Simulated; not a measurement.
# Nb4Cr4N4, r2SCAN: a self-consistent calculation at fixed positions

Program: an electronic-structure code (development build), plane waves with its own PAW datasets. The cell is a slab in vacuum. It was generated, and needn't be a real material.

## Input

Lengths are in Å, energies in eV and positions fractional. Keys for the starting density, mixing and convergence are left out.

```yaml
crystal:
  lattice:
    - [4.210599, 0.0, 0.0]
    - [-0.33137, -7.336235, 0.0]
    - [0.0, 0.0, 13.028174]
  atoms:
    - { symbol: Nb, position: [0.05797, 0.671662, 0.240251] }
    - { symbol: Nb, position: [0.488676, 0.692318, 0.079945] }
    - { symbol: Nb, position: [0.027145, 0.34889, 0.073951] }
    - { symbol: Nb, position: [0.577019, 0.350555, 0.244163] }
    - { symbol: Cr, position: [0.039813, 0.914552, 0.076198] }
    - { symbol: Cr, position: [0.562419, 0.887931, 0.223883] }
    - { symbol: Cr, position: [0.052579, 0.080196, 0.240463] }
    - { symbol: Cr, position: [0.477583, 0.091678, 0.078213] }
    - { symbol: "N", position: [0.057945, 0.639863, 0.087563] }
    - { symbol: "N", position: [0.55021, 0.609336, 0.24494] }
    - { symbol: "N", position: [0.030505, 0.373294, 0.22336] }
    - { symbol: "N", position: [0.544107, 0.385266, 0.081912] }
kpoints:
  mp_grid: { grid: [4, 3, 1], shift: [0.5, 0.5, 0.0] }
magnetization:
  spin_polarized: false
scf:
  occupations: { method: fermi_dirac }
  lower_state_search: "off"
hamiltonian:
  pseudopotentials: { kind: paw }
  xc: r2scan
basis:
  ecutwfc: 500
```

## Result

- Free energy: -33321.3578 eV per cell, -2776.7798 eV per atom (its zero depends on the PAW datasets)
- Energy extrapolated to zero smearing: -33321.1965 eV per cell
- Valence electrons: 128
- k-points at the start of the run: 6
- Spin: not polarised

Electrons near each atom are the smooth valence density's integral over a sphere (radii in Å: Nb 1.40, Cr 1.40, N 1.02). The spheres may overlap, only waves up to 11 Å⁻¹ are summed, and the values aren't ionic charges.

| Atom | Electrons |
|---|---|
| Nb 1 | 11.78 |
| Nb 2 | 12.00 |
| Nb 3 | 11.73 |
| Nb 4 | 11.91 |
| Cr 5 | 13.82 |
| Cr 6 | 13.89 |
| Cr 7 | 13.41 |
| Cr 8 | 13.63 |
| N 9 | 5.29 |
| N 10 | 5.16 |
| N 11 | 5.20 |
| N 12 | 5.03 |

Long-wave Fourier components of the smooth valence density, as the integral over the cell of the density times exp(-iG·r), in electrons:

| h k l | d, Å | Re | Im |
|---|---|---|---|
| 0 0 1 | 13.028 | 59.9 | -91.1 |
| 0 1 0 | 7.336 | 7.40 | 4.16 |
| 0 0 2 | 6.514 | -24.4 | -57.1 |
| 0 1 1 | 6.392 | 9.06 | -2.50 |
| 0 1 -1 | 6.392 | 1.93 | 6.22 |
| 0 1 2 | 4.871 | 3.90 | -7.62 |
| 0 1 -2 | 4.871 | -1.90 | 3.51 |
| 0 0 3 | 4.343 | -8.50 | -2.06 |
| 1 0 0 | 4.206 | 0.20 | -4.78 |
| 1 0 1 | 4.003 | -1.71 | -5.90 |
| 1 0 -1 | 4.003 | 0.60 | -5.33 |
| 0 1 3 | 3.737 | -1.88 | -5.37 |
| 0 1 -3 | 3.737 | -1.00 | -0.01 |
| 1 -1 0 | 3.722 | -0.99 | -1.97 |

This state isn't known to be the ground state. Spin polarisation was switched off, and a magnetic state may lie much lower.
